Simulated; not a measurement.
# CH4, PBEsol: a self-consistent calculation at fixed positions

Program: an electronic-structure code (development build), plane waves with its own PAW datasets. The system is an isolated atom, molecule or cluster in a periodic box.

## Input

Lengths are in Å, energies in eV and positions fractional. Keys for the starting density, mixing and convergence are left out.

```yaml
crystal:
  lattice:
    - [12.701199, 0.0, 0.0]
    - [0.0, 12.594035, 0.0]
    - [0.0, 0.0, 12.640282]
  atoms:
    - { symbol: C, position: [0.501145232, 0.502887438, 0.512158368] }
    - { symbol: H, position: [0.474017064, 0.534707747, 0.442086816] }
    - { symbol: H, position: [0.560033494, 0.44618905, 0.481210087] }
    - { symbol: H, position: [0.439966506, 0.443710203, 0.539141192] }
    - { symbol: H, position: [0.528786059, 0.556289797, 0.557913184] }
kpoints:
  mp_grid: { grid: [1, 1, 1], shift: [0.0, 0.0, 0.0] }
magnetization:
  spin_polarized: false
scf:
  occupations: { method: gaussian, width: 0.0209 }
  lower_state_search: "off"
hamiltonian:
  pseudopotentials: { kind: paw }
  xc: pbesol
basis:
  ecutwfc: 420
```

## Result

- Free energy: -309.7084 eV per cell, -61.9417 eV per atom (its zero depends on the PAW datasets)
- Energy extrapolated to zero smearing: -309.7084 eV per cell
- Valence electrons: 8
- k-points at the start of the run: 1
- Spin: not polarised

Electrons near each atom are the smooth valence density's integral over a sphere (radii in Å: C 1.06, H 0.66). The spheres may overlap, only waves up to 11 Å⁻¹ are summed, and the values aren't ionic charges.

| Atom | Electrons |
|---|---|
| C 1 | 4.76 |
| H 2 | 0.94 |
| H 3 | 0.85 |
| H 4 | 0.81 |
| H 5 | 1.05 |

Long-wave Fourier components of the smooth valence density, as its integral over the cell times exp(-iG·r), in electrons:

| h k l | d, Å | Re | Im |
|---|---|---|---|
| 1 0 0 | 12.701 | -7.62 | 0.04 |
| 0 0 1 | 12.640 | -7.61 | 0.43 |
| 0 1 0 | 12.594 | -7.60 | -0.04 |
| 1 0 1 | 8.960 | 7.27 | -0.46 |
| 1 0 -1 | 8.960 | 7.24 | 0.36 |
| 1 1 0 | 8.943 | 7.22 | -0.03 |
| 1 -1 0 | 8.943 | 7.26 | -0.04 |
| 0 1 1 | 8.922 | 7.23 | -0.34 |
| 0 1 -1 | 8.922 | 7.23 | 0.46 |
| 1 1 1 | 7.301 | -6.89 | 0.34 |
| 1 1 -1 | 7.301 | -6.87 | -0.30 |
| 1 -1 1 | 7.301 | -6.92 | 0.51 |
| 1 -1 -1 | 7.301 | -6.90 | -0.38 |
| 2 0 0 | 6.351 | 6.59 | -0.08 |

This state isn't known to be the ground state.
